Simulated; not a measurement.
# F6Rh2, r2SCAN: a self-consistent calculation at fixed positions

Program: an electronic-structure code (development build), plane waves with its own PAW datasets. The cell is strained, with displaced atoms. It was generated, and needn't be a real material.

## Input

Lengths are in Å, energies in eV and positions fractional. Keys for the starting density, mixing and convergence are left out.

```yaml
crystal:
  lattice:
    - [2.323732, -1.760996, -4.150539]
    - [0.06448, 2.592926, -3.943348]
    - [3.121776, 1.782943, 4.0802]
  atoms:
    - { symbol: F, position: [0.934814, 0.582617, 0.763359] }
    - { symbol: F, position: [0.225565, 0.917387, 0.744992] }
    - { symbol: F, position: [0.590706, 0.246178, 0.736383] }
    - { symbol: F, position: [0.08826, 0.4233, 0.255118] }
    - { symbol: F, position: [0.755537, 0.075716, 0.262117] }
    - { symbol: F, position: [0.40047, 0.767141, 0.267167] }
    - { symbol: Rh, position: [0.951782, 0.052507, 0.017889] }
    - { symbol: Rh, position: [0.490982, 0.497873, 0.48371] }
kpoints:
  mp_grid: { grid: [4, 5, 4], shift: [0.0, 0.5, 0.5] }
magnetization:
  spin_polarized: false
scf:
  occupations: { method: gaussian, width: 0.0149 }
  lower_state_search: "off"
hamiltonian:
  pseudopotentials: { kind: paw }
  xc: r2scan
basis:
  ecutwfc: 500
```

## Result

- Free energy: -17684.7379 eV per cell, -2210.5922 eV per atom (its zero depends on the PAW datasets)
- Energy extrapolated to zero smearing: -17684.7379 eV per cell
- Valence electrons: 76
- k-points at the start of the run: 40
- Spin: not polarised

Electrons near each atom are the smooth valence density's integral over a sphere (radii in Å: F 0.96, Rh 1.40). The spheres may overlap, only waves up to 11 Å⁻¹ are summed, and the values aren't ionic charges.

| Atom | Electrons |
|---|---|
| F 1 | 6.67 |
| F 2 | 6.67 |
| F 3 | 6.82 |
| F 4 | 6.79 |
| F 5 | 6.73 |
| F 6 | 6.77 |
| Rh 7 | 16.52 |
| Rh 8 | 16.56 |

Long-wave Fourier components of the smooth valence density, as the integral over the cell of the density times exp(-iG·r), in electrons:

| h k l | d, Å | Re | Im |
|---|---|---|---|
| 0 0 1 | 4.637 | -1.58 | -2.78 |
| 1 0 0 | 4.170 | 1.31 | 2.04 |
| 1 1 -1 | 4.045 | -0.69 | 0.38 |
| 0 1 0 | 3.938 | 0.13 | -3.76 |
| 1 0 -1 | 3.743 | 24.7 | 3.54 |
| 1 1 0 | 3.609 | 24.5 | 2.00 |
| 0 1 -1 | 3.504 | 21.7 | -2.79 |
| 1 0 1 | 2.705 | 19.6 | 4.23 |
| 1 1 -2 | 2.687 | 17.5 | 0.23 |
| 0 1 1 | 2.668 | 17.5 | -3.07 |
| 2 1 -1 | 2.534 | 3.81 | 3.12 |
| 1 -1 0 | 2.446 | 0.80 | 5.23 |
| 1 0 -2 | 2.368 | -2.37 | 5.54 |
| 1 2 -1 | 2.358 | 2.46 | -2.29 |

This state isn't known to be the ground state.
